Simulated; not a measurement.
# Yb2Ge4Pd4, a composed functional: a self-consistent calculation at fixed positions

Program: an electronic-structure code (development build), plane waves with its own PAW datasets. The cell is a slab in vacuum. It was generated, and needn't be a real material.

## Input

Lengths are in Å, energies in eV and positions fractional. Keys for the starting density, mixing and convergence are left out.

```yaml
crystal:
  lattice:
    - [4.282506, 0.0, 0.0]
    - [1.914655, -5.727034, 0.0]
    - [0.0, 0.0, 17.718226]
  atoms:
    - { symbol: Yb, position: [0.875192, 0.247271, 0.21277] }
    - { symbol: Yb, position: [0.629198, 0.60103, 0.421383] }
    - { symbol: Ge, position: [0.368913, 0.244415, 0.050429] }
    - { symbol: Ge, position: [0.977914, 0.656737, 0.29929] }
    - { symbol: Ge, position: [0.532439, 0.948057, 0.113579] }
    - { symbol: Ge, position: [0.372836, 0.178496, 0.348971] }
    - { symbol: Pd, position: [0.763197, 0.52455, 0.026373] }
    - { symbol: Pd, position: [0.489907, 0.832989, 0.256865] }
    - { symbol: Pd, position: [0.147405, 0.688149, 0.167131] }
    - { symbol: Pd, position: [0.974622, 0.003787, 0.38157] }
kpoints:
  mp_grid: { grid: [5, 3, 1], shift: [0.5, 0.5, 0.0] }
magnetization:
  spin_polarized: false
scf:
  occupations: { method: fermi_dirac, width: 0.1234 }
  lower_state_search: "off"
hamiltonian:
  pseudopotentials: { kind: paw }
  xc:
    exchange: { pbe: { weight: 1.0, kappa: 0.541, mu: 0.1717 } }
    correlation: lda
basis:
  ecutwfc: 420
```

## Result

- Free energy: -72761.6625 eV per cell, -7276.1662 eV per atom (its zero depends on the PAW datasets)
- Energy extrapolated to zero smearing: -72761.4116 eV per cell
- Valence electrons: 176
- k-points at the start of the run: 8
- Spin: not polarised

Electrons near each atom are the smooth valence density's integral over a sphere (radii in Å: Yb 1.40, Ge 1.40, Pd 1.40). The spheres may overlap, only waves up to 11 Å⁻¹ are summed, and the values aren't ionic charges.

| Atom | Electrons |
|---|---|
| Yb 1 | 21.98 |
| Yb 2 | 22.00 |
| Ge 3 | 13.11 |
| Ge 4 | 13.42 |
| Ge 5 | 13.26 |
| Ge 6 | 13.05 |
| Pd 7 | 17.01 |
| Pd 8 | 17.65 |
| Pd 9 | 17.30 |
| Pd 10 | 17.42 |

Long-wave Fourier components of the smooth valence density, as its integral over the cell times exp(-iG·r), in electrons:

| h k l | d, Å | Re | Im |
|---|---|---|---|
| 0 0 1 | 17.718 | 8.57 | -120 |
| 0 0 2 | 8.859 | -18.3 | 6.31 |
| 0 0 3 | 5.906 | 17.0 | -26.1 |
| 0 1 0 | 5.727 | -3.65 | 12.5 |
| 0 1 1 | 5.449 | 4.19 | -20.4 |
| 0 1 -1 | 5.449 | -18.6 | -3.07 |
| 0 1 2 | 4.810 | -26.7 | -5.66 |
| 0 1 -2 | 4.810 | -14.9 | -8.50 |
| 0 0 4 | 4.430 | -4.99 | 5.27 |
| 0 1 3 | 4.112 | -2.49 | -5.42 |
| 0 1 -3 | 4.112 | -1.90 | -12.7 |
| 1 0 0 | 4.061 | -5.27 | 18.8 |
| 1 0 1 | 3.959 | 2.66 | -8.63 |
| 1 0 -1 | 3.959 | -10.6 | 0.26 |

This state isn't known to be the ground state.
